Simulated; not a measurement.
# Li2Ga4Pd2, r2SCAN: a self-consistent calculation at fixed positions

Program: an electronic-structure code (development build), plane waves with its own PAW datasets. The cell is strained, with displaced atoms. It was generated, and needn't be a real material.

## Input

Lengths are in Å, energies in eV and positions fractional. Keys for the starting density, mixing and convergence are left out.

```yaml
crystal:
  lattice:
    - [-2.912631, 5.993628, 3.067655]
    - [3.008445, 0.096597, 2.970274]
    - [3.112332, 3.100309, -0.00729]
  atoms:
    - { symbol: Li, position: [0.006016, 0.990234, 0.039863] }
    - { symbol: Li, position: [0.507923, 0.522564, 0.995627] }
    - { symbol: Ga, position: [0.120716, 0.378952, 0.262341] }
    - { symbol: Ga, position: [0.620598, 0.8451, 0.258209] }
    - { symbol: Ga, position: [0.390195, 0.122963, 0.725738] }
    - { symbol: Ga, position: [0.882416, 0.622666, 0.738393] }
    - { symbol: Pd, position: [0.244306, 0.753985, 0.490661] }
    - { symbol: Pd, position: [0.753091, 0.251507, 0.51868] }
kpoints:
  mp_grid: { grid: [3, 5, 5], shift: [0.0, 0.5, 0.0] }
magnetization:
  spin_polarized: false
scf:
  occupations: { method: gaussian, width: 0.1023 }
  lower_state_search: "off"
hamiltonian:
  pseudopotentials: { kind: paw }
  xc: r2scan
basis:
  ecutwfc: 500
```

## Result

- Free energy: -29546.6034 eV per cell, -3693.3254 eV per atom (its zero depends on the PAW datasets)
- Energy extrapolated to zero smearing: -29546.5986 eV per cell
- Valence electrons: 94
- k-points at the start of the run: 38
- Spin: not polarised

Electrons near each atom are the smooth valence density's integral over a sphere (radii in Å: Li 1.40, Ga 1.40, Pd 1.40). The spheres may overlap, only waves up to 11 Å⁻¹ are summed, and the values aren't ionic charges.

| Atom | Electrons |
|---|---|
| Li 1 | 3.15 |
| Li 2 | 3.13 |
| Ga 3 | 12.23 |
| Ga 4 | 12.22 |
| Ga 5 | 12.19 |
| Ga 6 | 12.25 |
| Pd 7 | 17.59 |
| Pd 8 | 17.64 |

Long-wave Fourier components of the smooth valence density, as its integral over the cell times exp(-iG·r), in electrons:

| h k l | d, Å | Re | Im |
|---|---|---|---|
| 1 0 0 | 6.931 | 0.53 | 0.47 |
| 0 1 1 | 3.689 | 3.18 | 1.94 |
| 1 0 1 | 3.685 | -3.17 | -0.08 |
| 0 1 0 | 3.574 | -1.40 | 1.78 |
| 0 0 1 | 3.549 | -25.6 | 0.20 |
| 1 1 1 | 3.538 | -21.8 | 0.05 |
| 2 0 0 | 3.465 | -18.0 | -0.99 |
| 1 -1 0 | 3.391 | -22.1 | -0.73 |
| 1 -1 -1 | 3.033 | -8.84 | 5.13 |
| 2 0 1 | 3.021 | -9.61 | -0.34 |
| 1 1 0 | 2.998 | -9.10 | -1.46 |
| 1 0 -1 | 2.809 | 2.08 | 1.36 |
| 2 1 1 | 2.796 | -1.31 | -1.25 |
| 2 -1 0 | 2.699 | -1.92 | 1.42 |

This state isn't known to be the ground state.
